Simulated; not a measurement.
# SeRb2Br6, a composed functional: a self-consistent calculation at fixed positions

Program: an electronic-structure code (development build), plane waves with its own PAW datasets. The cell is a known structure type with other elements put in, then strained and with its atoms displaced. It was generated, and needn't be a real material.

## Input

Lengths are in Å, energies in eV and positions fractional. Keys for the starting density, mixing and convergence are left out.

```yaml
crystal:
  lattice:
    - [0.013274, 5.140209, 5.214999]
    - [5.123235, 0.010039, 5.218234]
    - [5.117895, 5.138104, 0.015379]
  atoms:
    - { symbol: Se, position: [0.001656, 0.997863, 0.000886] }
    - { symbol: Rb, position: [0.254664, 0.255096, 0.243208] }
    - { symbol: Rb, position: [0.757346, 0.75614, 0.745507] }
    - { symbol: Br, position: [0.770626, 0.229165, 0.240553] }
    - { symbol: Br, position: [0.23965, 0.753466, 0.241817] }
    - { symbol: Br, position: [0.241539, 0.760807, 0.762232] }
    - { symbol: Br, position: [0.762933, 0.235052, 0.763114] }
    - { symbol: Br, position: [0.254152, 0.248856, 0.748655] }
    - { symbol: Br, position: [0.776217, 0.753483, 0.237198] }
kpoints:
  mp_grid: { grid: [3, 3, 3], shift: [0.0, 0.0, 0.5] }
magnetization:
  spin_polarized: false
scf:
  occupations: { method: fermi_dirac }
  lower_state_search: "off"
hamiltonian:
  pseudopotentials: { kind: paw }
  xc: { exchange: { b88: 0.54, slater: 0.46 }, correlation: pbesol }
basis:
  ecutwfc: 420
```

## Result

- Free energy: -28288.1064 eV per cell, -3143.1229 eV per atom (its zero depends on the PAW datasets)
- Energy extrapolated to zero smearing: -28288.1063 eV per cell
- Valence electrons: 76
- k-points at the start of the run: 14
- Spin: not polarised

Electrons near each atom are the smooth valence density's integral over a sphere (radii in Å: Se 1.40, Rb 1.40, Br 1.40). The spheres may overlap, only waves up to 11 Å⁻¹ are summed, and the values aren't ionic charges.

| Atom | Electrons |
|---|---|
| Se 1 | 15.08 |
| Rb 2 | 7.43 |
| Rb 3 | 7.44 |
| Br 4 | 6.10 |
| Br 5 | 6.08 |
| Br 6 | 6.09 |
| Br 7 | 6.08 |
| Br 8 | 6.04 |
| Br 9 | 6.07 |

Long-wave Fourier components of the smooth valence density, as its integral over the cell times exp(-iG·r), in electrons:

| h k l | d, Å | Re | Im |
|---|---|---|---|
| 1 1 1 | 5.964 | 16.1 | -0.11 |
| 0 1 0 | 5.948 | 16.0 | 0.22 |
| 1 0 0 | 5.943 | 16.8 | -0.34 |
| 0 0 1 | 5.940 | 16.1 | -0.02 |
| 1 1 0 | 5.209 | 10.9 | 2.31 |
| 1 0 1 | 5.134 | 10.8 | -0.96 |
| 0 1 1 | 5.114 | 10.8 | 0.47 |
| 2 1 1 | 3.661 | 14.6 | -0.20 |
| 1 2 1 | 3.656 | 14.4 | 0.13 |
| 0 1 -1 | 3.652 | 14.4 | -0.20 |
| 1 0 -1 | 3.643 | 14.5 | 0.53 |
| 1 1 2 | 3.626 | 14.5 | -0.02 |
| 1 -1 0 | 3.620 | 14.5 | -0.11 |
| 2 2 1 | 3.137 | 11.5 | 0.13 |

This state isn't known to be the ground state.
